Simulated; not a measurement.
# O4Bi2K2, Hartree-Fock: a self-consistent calculation at fixed positions

Program: an electronic-structure code (development build), plane waves with its own PAW datasets. The cell is strained, with displaced atoms. It was generated, and needn't be a real material.

## Input

Lengths are in Å, energies in eV and positions fractional. Keys for the starting density, mixing and convergence are left out.

```yaml
crystal:
  lattice:
    - [3.813884, 3.874264, -0.010023]
    - [3.825061, -3.88534, -0.00799]
    - [3.346465, -0.003575, -4.785858]
  atoms:
    - { symbol: O, position: [0.552389, 0.9162, 0.706342] }
    - { symbol: O, position: [0.104624, 0.497342, 0.7685] }
    - { symbol: O, position: [0.482916, 0.112172, 0.248421] }
    - { symbol: O, position: [0.933307, 0.586251, 0.216409] }
    - { symbol: Bi, position: [0.163674, 0.853947, 0.756631] }
    - { symbol: Bi, position: [0.826189, 0.140706, 0.267903] }
    - { symbol: K, position: [0.60596, 0.418125, 0.762921] }
    - { symbol: K, position: [0.362983, 0.58136, 0.278963] }
kpoints:
  mp_grid: { grid: [2, 2, 2], shift: [0, 0, 0] }
magnetization:
  spin_polarized: false
scf:
  occupations: { method: fermi_dirac }
hamiltonian:
  pseudopotentials: { kind: paw }
  xc: hf
basis:
  ecutwfc: 420
```

## Result

The hybrid ran on the mesh above. Its free energy and density were then corrected to a 4×4×4 mesh, by adding the change that a PBE run showed between the two meshes.

- Free energy: -29799.7111 eV per cell, -3724.9639 eV per atom (its zero depends on the PAW datasets)
- Valence electrons: 72
- k-points at the start of the run: 8
- Spin: not polarised

Electrons near each atom are the smooth valence density's integral over a sphere (radii in Å: O 0.95, Bi 1.40, K 1.40). The spheres may overlap, only waves up to 11 Å⁻¹ are summed, and the values aren't ionic charges.

| Atom | Electrons |
|---|---|
| O 1 | 5.87 |
| O 2 | 5.86 |
| O 3 | 5.87 |
| O 4 | 5.74 |
| Bi 5 | 13.04 |
| Bi 6 | 12.86 |
| K 7 | 7.93 |
| K 8 | 7.93 |

Long-wave Fourier components of the smooth valence density, as the integral over the cell of the density times exp(-iG·r), in electrons:

| h k l | d, Å | Re | Im |
|---|---|---|---|
| 0 1 0 | 4.874 | 0.51 | 2.17 |
| 1 0 0 | 4.861 | -0.18 | -0.63 |
| 0 0 1 | 4.778 | -1.08 | 0.03 |
| 0 1 1 | 4.592 | -16.4 | -0.55 |
| 1 0 1 | 4.584 | 15.7 | -1.02 |
| 1 -1 0 | 3.880 | -17.7 | -0.67 |
| 1 1 1 | 3.802 | 5.95 | 1.02 |
| 1 1 0 | 3.125 | 8.87 | 6.86 |
| 1 -1 1 | 3.013 | 10.7 | -3.36 |
| 1 -1 -1 | 3.011 | -10.7 | -4.22 |
| 1 1 2 | 2.845 | -10.1 | 1.62 |
| 0 1 -1 | 2.835 | 7.30 | 0.60 |
| 1 0 -1 | 2.832 | -6.53 | 0.01 |
| 0 2 1 | 2.719 | -33.2 | 3.68 |

This state isn't known to be the ground state.
